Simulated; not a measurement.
# Ag4Se6Ge2, a composed functional: a self-consistent calculation at fixed positions

Program: an electronic-structure code (development build), plane waves with its own PAW datasets. The cell is disordered. It was generated, and needn't be a real material.

## Input

Lengths are in Å, energies in eV and positions fractional. Keys for the starting density, mixing and convergence are left out.

```yaml
crystal:
  lattice:
    - [6.974797, -0.002614, -0.793926]
    - [0.259413, 6.616565, 0.378823]
    - [0.429658, -0.239304, 6.582409]
  atoms:
    - { symbol: Ag, position: [0.697022, 0.95517, 0.691209] }
    - { symbol: Ag, position: [0.367611, 0.450531, 0.519687] }
    - { symbol: Ag, position: [0.052224, 0.236869, 0.776889] }
    - { symbol: Ag, position: [0.529608, 0.795189, 0.235997] }
    - { symbol: Se, position: [0.7792, 0.558755, 0.960599] }
    - { symbol: Se, position: [0.671256, 0.213125, 0.30329] }
    - { symbol: Se, position: [0.414931, 0.378706, 0.989308] }
    - { symbol: Se, position: [0.917101, 0.939006, 0.10025] }
    - { symbol: Se, position: [0.186716, 0.975337, 0.437026] }
    - { symbol: Se, position: [0.800339, 0.544013, 0.53109] }
    - { symbol: Ge, position: [0.048356, 0.335063, 0.223079] }
    - { symbol: Ge, position: [0.164072, 0.699448, 0.830555] }
kpoints:
  mp_grid: { grid: [3, 3, 3], shift: [0.0, 0.5, 0.5] }
magnetization:
  spin_polarized: false
scf:
  occupations: { method: fermi_dirac }
  lower_state_search: "off"
hamiltonian:
  pseudopotentials: { kind: paw }
  xc: { exchange: r2scan, correlation: pbesol }
basis:
  ecutwfc: 500
```

## Result

- Free energy: -71964.8698 eV per cell, -5997.0725 eV per atom (its zero depends on the PAW datasets)
- Energy extrapolated to zero smearing: -71964.7732 eV per cell
- Valence electrons: 200
- k-points at the start of the run: 14
- Spin: not polarised

Electrons near each atom are the smooth valence density's integral over a sphere (radii in Å: Ag 1.40, Se 1.40, Ge 1.40). The spheres may overlap, only waves up to 11 Å⁻¹ are summed, and the values aren't ionic charges.

| Atom | Electrons |
|---|---|
| Ag 1 | 17.78 |
| Ag 2 | 17.81 |
| Ag 3 | 17.85 |
| Ag 4 | 17.80 |
| Se 5 | 14.80 |
| Se 6 | 14.81 |
| Se 7 | 14.79 |
| Se 8 | 14.76 |
| Se 9 | 14.80 |
| Se 10 | 14.78 |
| Ge 11 | 12.45 |
| Ge 12 | 12.38 |

Long-wave Fourier components of the smooth valence density, as its integral over the cell times exp(-iG·r), in electrons:

| h k l | d, Å | Re | Im |
|---|---|---|---|
| 1 0 0 | 7.008 | 6.79 | 14.0 |
| 0 1 0 | 6.627 | -10.8 | -7.35 |
| 0 0 1 | 6.591 | -2.86 | -3.96 |
| 1 0 -1 | 4.923 | 6.10 | -9.81 |
| 1 1 0 | 4.897 | -0.16 | -2.70 |
| 1 -1 0 | 4.737 | 22.4 | 18.3 |
| 0 1 1 | 4.733 | -7.24 | -6.01 |
| 1 0 1 | 4.688 | 17.5 | 22.8 |
| 0 1 -1 | 4.616 | -3.00 | 13.5 |
| 1 1 -1 | 3.961 | 11.8 | 17.1 |
| 1 -1 -1 | 3.943 | 11.1 | -2.72 |
| 1 1 1 | 3.901 | -14.0 | 0.09 |
| 1 -1 1 | 3.757 | 7.02 | 8.30 |
| 2 0 0 | 3.504 | -8.50 | -9.78 |

This state isn't known to be the ground state.
